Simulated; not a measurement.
# GaHGeCa, r2SCAN: a self-consistent calculation at fixed positions

Program: an electronic-structure code (development build), plane waves with its own PAW datasets. The cell is a slab in vacuum. It was generated, and needn't be a real material.

## Input

Lengths are in Å, energies in eV and positions fractional. Keys for the starting density, mixing and convergence are left out.

```yaml
crystal:
  lattice:
    - [4.7371, 0.0, 0.0]
    - [0.227085, 4.211023, 0.0]
    - [0.0, 0.0, 15.151331]
  atoms:
    - { symbol: Ga, position: [0.548867, 0.912287, 0.116534] }
    - { symbol: H, position: [0.942216, 0.899199, 0.121047] }
    - { symbol: Ge, position: [0.432923, 0.425448, 0.038027] }
    - { symbol: Ca, position: [0.024657, 0.378378, 0.188323] }
kpoints:
  mp_grid: { grid: [4, 4, 1], shift: [0.5, 0.5, 0.0] }
magnetization:
  spin_polarized: false
scf:
  occupations: { method: methfessel_paxton, width: 0.1494 }
  lower_state_search: "off"
hamiltonian:
  pseudopotentials: { kind: paw }
  xc: r2scan
basis:
  ecutwfc: 500
```

## Result

- Free energy: -9929.5548 eV per cell, -2482.3887 eV per atom (its zero depends on the PAW datasets)
- Energy extrapolated to zero smearing: -9929.5594 eV per cell
- Valence electrons: 38
- k-points at the start of the run: 8
- Spin: not polarised

Electrons near each atom are the smooth valence density's integral over a sphere (radii in Å: Ga 1.40, H 0.66, Ge 1.40, Ca 1.40). The spheres may overlap, only waves up to 11 Å⁻¹ are summed, and the values aren't ionic charges.

| Atom | Electrons |
|---|---|
| Ga 1 | 12.06 |
| H 2 | 0.63 |
| Ge 3 | 12.77 |
| Ca 4 | 8.35 |

Long-wave Fourier components of the smooth valence density, as the integral over the cell of the density times exp(-iG·r), in electrons:

| h k l | d, Å | Re | Im |
|---|---|---|---|
| 0 0 1 | 15.151 | 27.4 | -21.3 |
| 0 0 2 | 7.576 | 6.77 | -25.3 |
| 0 0 3 | 5.050 | -5.32 | -14.7 |
| 1 0 0 | 4.730 | -13.1 | -2.34 |
| 1 0 1 | 4.515 | -14.3 | -0.03 |
| 1 0 -1 | 4.515 | -14.8 | -4.79 |
| 0 1 0 | 4.211 | -5.35 | -3.83 |
| 0 1 1 | 4.057 | -5.99 | -1.85 |
| 0 1 -1 | 4.057 | -2.95 | -2.73 |
| 1 0 2 | 4.012 | -14.0 | 6.04 |
| 1 0 -2 | 4.012 | -15.2 | -12.0 |
| 0 0 4 | 3.788 | -4.46 | -4.34 |
| 0 1 2 | 3.681 | -4.04 | -1.99 |
| 0 1 -2 | 3.681 | -4.59 | 0.81 |

This state isn't known to be the ground state.
